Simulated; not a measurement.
# K2Si8Sn4, PBEsol: a self-consistent calculation at fixed positions

Program: an electronic-structure code (development build), plane waves with its own PAW datasets. The cell is a known structure type with other elements put in, at an estimated volume, with no exact symmetry. It was generated, and needn't be a real material.

## Input

Lengths are in Å, energies in eV and positions fractional. Keys for the starting density, mixing and convergence are left out.

```yaml
crystal:
  lattice:
    - [-4.27578762, 4.28586867, 3.93316637]
    - [4.2512065, -4.25652346, 3.87482896]
    - [4.25325195, 4.23398779, -3.90142073]
  atoms:
    - { symbol: K, position: [0.454454, 0.017547, 0.519172] }
    - { symbol: K, position: [0.953576, 0.417442, 0.456254] }
    - { symbol: Si, position: [0.201198, 0.179522, 0.299804] }
    - { symbol: Si, position: [0.7947, 0.100602, 0.987383] }
    - { symbol: Si, position: [0.920513, 0.900764, 0.663064] }
    - { symbol: Si, position: [0.052785, 0.772859, 0.014627] }
    - { symbol: Si, position: [0.782009, 0.498103, 0.056227] }
    - { symbol: Si, position: [0.296862, 0.267083, 0.756258] }
    - { symbol: Si, position: [0.48859, 0.752869, 0.002604] }
    - { symbol: Si, position: [0.562607, 0.584611, 0.33177] }
    - { symbol: Sn, position: [0.667268, 0.634268, 0.717043] }
    - { symbol: Sn, position: [0.426123, 0.128139, 0.015344] }
    - { symbol: Sn, position: [0.871158, 0.843577, 0.223501] }
    - { symbol: Sn, position: [0.152972, 0.455635, 0.013994] }
kpoints:
  mp_grid: { grid: [3, 3, 3], shift: [0.0, 0.0, 0.0] }
magnetization:
  spin_polarized: false
scf:
  occupations: { method: gaussian, width: 0.0512 }
  lower_state_search: "off"
hamiltonian:
  pseudopotentials: { kind: paw }
  xc: pbesol
basis:
  ecutwfc: 420
```

## Result

- Free energy: -31791.0378 eV per cell, -2270.7884 eV per atom (its zero depends on the PAW datasets)
- Energy extrapolated to zero smearing: -31791.0349 eV per cell
- Valence electrons: 106
- k-points at the start of the run: 14
- Spin: not polarised

Electrons near each atom are the smooth valence density's integral over a sphere (radii in Å: K 1.40, Si 1.40, Sn 1.40). The spheres may overlap, only waves up to 11 Å⁻¹ are summed, and the values aren't ionic charges.

| Atom | Electrons |
|---|---|
| K 1 | 7.95 |
| K 2 | 7.92 |
| Si 3 | 3.38 |
| Si 4 | 3.25 |
| Si 5 | 3.50 |
| Si 6 | 3.79 |
| Si 7 | 3.90 |
| Si 8 | 3.33 |
| Si 9 | 3.43 |
| Si 10 | 3.41 |
| Sn 11 | 12.69 |
| Sn 12 | 12.43 |
| Sn 13 | 13.11 |
| Sn 14 | 12.47 |

Long-wave Fourier components of the smooth valence density, as its integral over the cell times exp(-iG·r), in electrons:

| h k l | d, Å | Re | Im |
|---|---|---|---|
| 1 -1 0 | 6.035 | 11.0 | -6.85 |
| 0 0 1 | 6.003 | 16.4 | -4.44 |
| 1 0 0 | 5.778 | -0.41 | 5.29 |
| 1 0 -1 | 5.769 | 1.41 | 1.87 |
| 0 1 -1 | 5.735 | -1.59 | 3.00 |
| 0 1 0 | 5.734 | -2.85 | 4.05 |
| 1 -1 1 | 4.260 | 1.00 | 2.91 |
| 1 -1 -1 | 4.252 | 0.04 | -0.40 |
| 1 1 -1 | 3.904 | -18.1 | 17.3 |
| 2 -1 0 | 3.442 | 6.10 | 28.1 |
| 2 -1 -1 | 3.438 | 8.67 | 15.9 |
| 1 0 1 | 3.422 | -1.58 | -21.1 |
| 1 0 -2 | 3.417 | -8.31 | -23.0 |
| 1 -2 1 | 3.416 | 1.65 | -19.4 |

This state isn't known to be the ground state.
